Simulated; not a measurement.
# Sn3Se12Cu6Hg3, PBE +U: a self-consistent calculation at fixed positions

Program: an electronic-structure code (development build), plane waves with its own PAW datasets. The cell is a slab in vacuum. It was generated, and needn't be a real material.

## Input

Lengths are in Å, energies in eV and positions fractional. Keys for the starting density, mixing and convergence are left out.

```yaml
crystal:
  lattice:
    - [5.92401, 0.0, 0.0]
    - [-0.118211, 5.903036, 0.0]
    - [0.0, 0.0, 29.159223]
  atoms:
    - { symbol: Sn, position: [0.438441, 0.567998, 0.025342] }
    - { symbol: Sn, position: [0.938244, 0.026235, 0.221429] }
    - { symbol: Sn, position: [0.395333, 0.528936, 0.412836] }
    - { symbol: Se, position: [0.692447, 0.815477, 0.172129] }
    - { symbol: Se, position: [0.162798, 0.283978, 0.364988] }
    - { symbol: Se, position: [0.684078, 0.750749, 0.555576] }
    - { symbol: Se, position: [0.677824, 0.314299, 0.075651] }
    - { symbol: Se, position: [0.159091, 0.782002, 0.270376] }
    - { symbol: Se, position: [0.654699, 0.251415, 0.462673] }
    - { symbol: Se, position: [0.18002, 0.300035, 0.169628] }
    - { symbol: Se, position: [0.676928, 0.737023, 0.35583] }
    - { symbol: Se, position: [0.137539, 0.247815, 0.552133] }
    - { symbol: Se, position: [0.210684, 0.805011, 0.080888] }
    - { symbol: Se, position: [0.683757, 0.245761, 0.277206] }
    - { symbol: Se, position: [0.191117, 0.739654, 0.471073] }
    - { symbol: Cu, position: [0.941246, 0.522151, 0.128303], spin: 1.0 }
    - { symbol: Cu, position: [0.41729, 0.994338, 0.321072], spin: 1.0 }
    - { symbol: Cu, position: [0.924044, 0.509995, 0.509362], spin: 1.0 }
    - { symbol: Cu, position: [0.428435, 0.093242, 0.124533], spin: 1.0 }
    - { symbol: Cu, position: [0.909271, 0.526598, 0.312244], spin: 1.0 }
    - { symbol: Cu, position: [0.415511, 0.000111, 0.507152], spin: 1.0 }
    - { symbol: Hg, position: [0.933333, 0.100106, 0.025472] }
    - { symbol: Hg, position: [0.418487, 0.512631, 0.211661] }
    - { symbol: Hg, position: [0.920648, 0.996389, 0.416417] }
kpoints:
  mp_grid: { grid: [3, 3, 1], shift: [0.5, 0.5, 0.0] }
magnetization:
  spin_polarized: true
scf:
  occupations: { method: fermi_dirac, width: 0.1211 }
hamiltonian:
  pseudopotentials: { kind: paw }
  xc: pbe
  hubbard:
    sites: [{ species: Cu, l: d, u_eff: 2.65 }]
    projectors: all-electron-ortho-atomic
basis:
  ecutwfc: 420
```

## Result

- Free energy: -164891.0418 eV per cell, -6870.4601 eV per atom (its zero depends on the PAW datasets)
- Energy extrapolated to zero smearing: -164890.7658 eV per cell
- Valence electrons: 408
- k-points at the start of the run: 5
- Spin: collinear, with every site's spin moment under 0.01 μB

Electrons near each atom are the smooth valence density's integral over a sphere (radii in Å: Sn 1.40, Se 1.40, Cu 1.40, Hg 1.40). The spheres may overlap, only waves up to 11 Å⁻¹ are summed, and the values aren't ionic charges.

| Atom | Electrons |
|---|---|
| Sn 1 | 12.17 |
| Sn 2 | 12.42 |
| Sn 3 | 12.36 |
| Se 4 | 15.13 |
| Se 5 | 15.11 |
| Se 6 | 14.73 |
| Se 7 | 15.19 |
| Se 8 | 15.15 |
| Se 9 | 15.03 |
| Se 10 | 15.45 |
| Se 11 | 15.12 |
| Se 12 | 14.74 |
| Se 13 | 15.02 |
| Se 14 | 15.06 |
| Se 15 | 15.17 |
| Cu 16 | 18.49 |
| Cu 17 | 18.47 |
| Cu 18 | 18.59 |
| Cu 19 | 18.55 |
| Cu 20 | 18.72 |
| Cu 21 | 18.57 |
| Hg 22 | 18.54 |
| Hg 23 | 18.74 |
| Hg 24 | 18.58 |

Long-wave Fourier components of the smooth valence density, as its integral over the cell times exp(-iG·r), in electrons:

| h k l | d, Å | Re | Im |
|---|---|---|---|
| 0 0 1 | 29.159 | -58.2 | -210 |
| 0 0 2 | 14.580 | 46.6 | -28.2 |
| 0 0 3 | 9.720 | -46.6 | -36.8 |
| 0 0 4 | 7.290 | 23.1 | -45.8 |
| 1 0 0 | 5.923 | 9.25 | 0.20 |
| 0 1 0 | 5.903 | -0.16 | -6.30 |
| 0 0 5 | 5.832 | -41.8 | 19.1 |
| 1 0 1 | 5.804 | -7.05 | -1.63 |
| 1 0 -1 | 5.804 | -2.83 | -1.19 |
| 0 1 1 | 5.786 | -6.03 | -10.6 |
| 0 1 -1 | 5.786 | -1.48 | -17.9 |
| 1 0 2 | 5.487 | 1.97 | 3.97 |
| 1 0 -2 | 5.487 | 12.1 | -1.59 |
| 0 1 2 | 5.472 | -1.67 | 0.92 |

This state isn't known to be the ground state.
